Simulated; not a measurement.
# O2Sb4Ba4Mn4, PBE: a self-consistent calculation at fixed positions

Program: an electronic-structure code (development build), plane waves with its own PAW datasets. The cell is strained, with displaced atoms. It was generated, and needn't be a real material.

## Input

Lengths are in Å, energies in eV and positions fractional. Keys for the starting density, mixing and convergence are left out.

```yaml
crystal:
  lattice:
    - [4.727621, -0.043352, 0.03646]
    - [-2.401354, 4.094016, -0.012231]
    - [0.155131, 0.029474, 20.49637]
  atoms:
    - { symbol: O, position: [0.337699, 0.650956, 0.743341] }
    - { symbol: O, position: [0.714621, 0.338914, 0.259204] }
    - { symbol: Sb, position: [0.324087, 0.666709, 0.371752] }
    - { symbol: Sb, position: [0.707303, 0.349474, 0.884923] }
    - { symbol: Sb, position: [0.362788, 0.730756, 0.099367] }
    - { symbol: Sb, position: [0.709605, 0.395516, 0.611387] }
    - { symbol: Ba, position: [0.008497, 0.985857, 0.251184] }
    - { symbol: Ba, position: [0.963794, 0.003752, 0.753106] }
    - { symbol: Ba, position: [0.020703, 0.000833, 0.000204] }
    - { symbol: Ba, position: [0.957197, 0.970174, 0.498934] }
    - { symbol: Mn, position: [0.316498, 0.647572, 0.644198] }
    - { symbol: Mn, position: [0.637162, 0.326373, 0.143212] }
    - { symbol: Mn, position: [0.310341, 0.646825, 0.849301] }
    - { symbol: Mn, position: [0.693116, 0.296248, 0.347791] }
kpoints:
  mp_grid: { grid: [5, 5, 1], shift: [0.0, 0.5, 0.5] }
magnetization:
  spin_polarized: false
scf:
  occupations: { method: fermi_dirac }
  lower_state_search: "off"
hamiltonian:
  pseudopotentials: { kind: paw }
  xc: pbe
basis:
  ecutwfc: 420
```

## Result

- Free energy: -66466.5766 eV per cell, -4747.6126 eV per atom (its zero depends on the PAW datasets)
- Energy extrapolated to zero smearing: -66466.1016 eV per cell
- Valence electrons: 172
- k-points at the start of the run: 13
- Spin: not polarised

Electrons near each atom are the smooth valence density's integral over a sphere (radii in Å: O 0.95, Sb 1.40, Ba 1.40, Mn 1.40). The spheres may overlap, only waves up to 11 Å⁻¹ are summed, and the values aren't ionic charges.

| Atom | Electrons |
|---|---|
| O 1 | 5.57 |
| O 2 | 5.61 |
| Sb 3 | 13.17 |
| Sb 4 | 13.15 |
| Sb 5 | 13.15 |
| Sb 6 | 13.16 |
| Ba 7 | 7.40 |
| Ba 8 | 7.41 |
| Ba 9 | 7.38 |
| Ba 10 | 7.35 |
| Mn 11 | 14.27 |
| Mn 12 | 14.06 |
| Mn 13 | 14.19 |
| Mn 14 | 14.68 |

Long-wave Fourier components of the smooth valence density, as its integral over the cell times exp(-iG·r), in electrons:

| h k l | d, Å | Re | Im |
|---|---|---|---|
| 0 0 1 | 20.494 | 1.25 | -0.10 |
| 0 0 2 | 10.247 | -19.8 | 0.79 |
| 0 0 3 | 6.832 | 6.92 | 0.87 |
| 0 0 4 | 5.124 | -52.4 | -14.7 |
| 1 -1 0 | 4.121 | -35.7 | 2.51 |
| 0 0 5 | 4.099 | -6.68 | -0.74 |
| 0 1 0 | 4.072 | -30.1 | 2.93 |
| 1 0 0 | 4.056 | -22.1 | 3.51 |
| 1 -1 1 | 4.049 | -19.0 | 1.82 |
| 1 -1 -1 | 4.031 | 17.6 | -7.30 |
| 0 1 1 | 3.996 | -14.0 | -10.4 |
| 0 1 -1 | 3.991 | 21.4 | 9.29 |
| 1 0 1 | 3.990 | 12.2 | 1.54 |
| 1 0 -1 | 3.967 | -20.4 | -7.27 |

This state isn't known to be the ground state.
